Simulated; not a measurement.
# SiAs, LDA: a self-consistent calculation at fixed positions

Program: an electronic-structure code (development build), plane waves with its own PAW datasets. The cell is a known structure type with other elements put in, at an estimated volume. It was generated, and needn't be a real material.

## Input

Lengths are in Å, energies in eV and positions fractional. Keys for the starting density, mixing and convergence are left out.

```yaml
crystal:
  lattice:
    - [0.0, 2.779856, 2.779856]
    - [2.779856, 0.0, 2.779856]
    - [2.779856, 2.779856, 0.0]
  atoms:
    - { symbol: Si, position: [0.0, 0.0, 0.0] }
    - { symbol: As, position: [0.25, 0.25, 0.25] }
kpoints:
  mp_grid: { grid: [6, 6, 6], shift: [0.0, 0.0, 0.0] }
magnetization:
  spin_polarized: false
scf:
  occupations: { method: gaussian, width: 0.0284 }
  lower_state_search: "off"
hamiltonian:
  pseudopotentials: { kind: paw }
  xc: lda
basis:
  ecutwfc: 420
```

## Result

- Free energy: -5381.6882 eV per cell, -2690.8441 eV per atom (its zero depends on the PAW datasets)
- Energy extrapolated to zero smearing: -5381.6867 eV per cell
- Valence electrons: 19
- k-points at the start of the run: 16
- Spin: not polarised

Electrons near each atom are the smooth valence density's integral over a sphere (radii in Å: Si 1.40, As 1.40). The spheres may overlap, only waves up to 11 Å⁻¹ are summed, and the values aren't ionic charges.

| Atom | Electrons |
|---|---|
| Si 1 | 3.39 |
| As 2 | 14.27 |

Long-wave Fourier components of the smooth valence density, as its integral over the cell times exp(-iG·r), in electrons:

| h k l | d, Å | Re | Im |
|---|---|---|---|
| 0 0 1 | 3.210 | 1.24 | -10.5 |
| 0 1 0 | 3.210 | 1.24 | -10.5 |
| 1 0 0 | 3.210 | 1.24 | -10.5 |
| 1 1 1 | 3.210 | 1.24 | 10.5 |
| 0 1 1 | 2.780 | -8.73 | 0.00 |
| 1 0 1 | 2.780 | -8.73 | 0.00 |
| 1 1 0 | 2.780 | -8.73 | 0.00 |
| 0 1 -1 | 1.966 | 7.06 | 0.00 |
| 1 0 -1 | 1.966 | 7.06 | 0.00 |
| 1 1 2 | 1.966 | 7.06 | 0.00 |
| 1 2 1 | 1.966 | 7.06 | 0.00 |
| 1 -1 0 | 1.966 | 7.06 | 0.00 |
| 2 1 1 | 1.966 | 7.06 | 0.00 |
| 1 1 -1 | 1.676 | -0.18 | -5.81 |

This state isn't known to be the ground state.
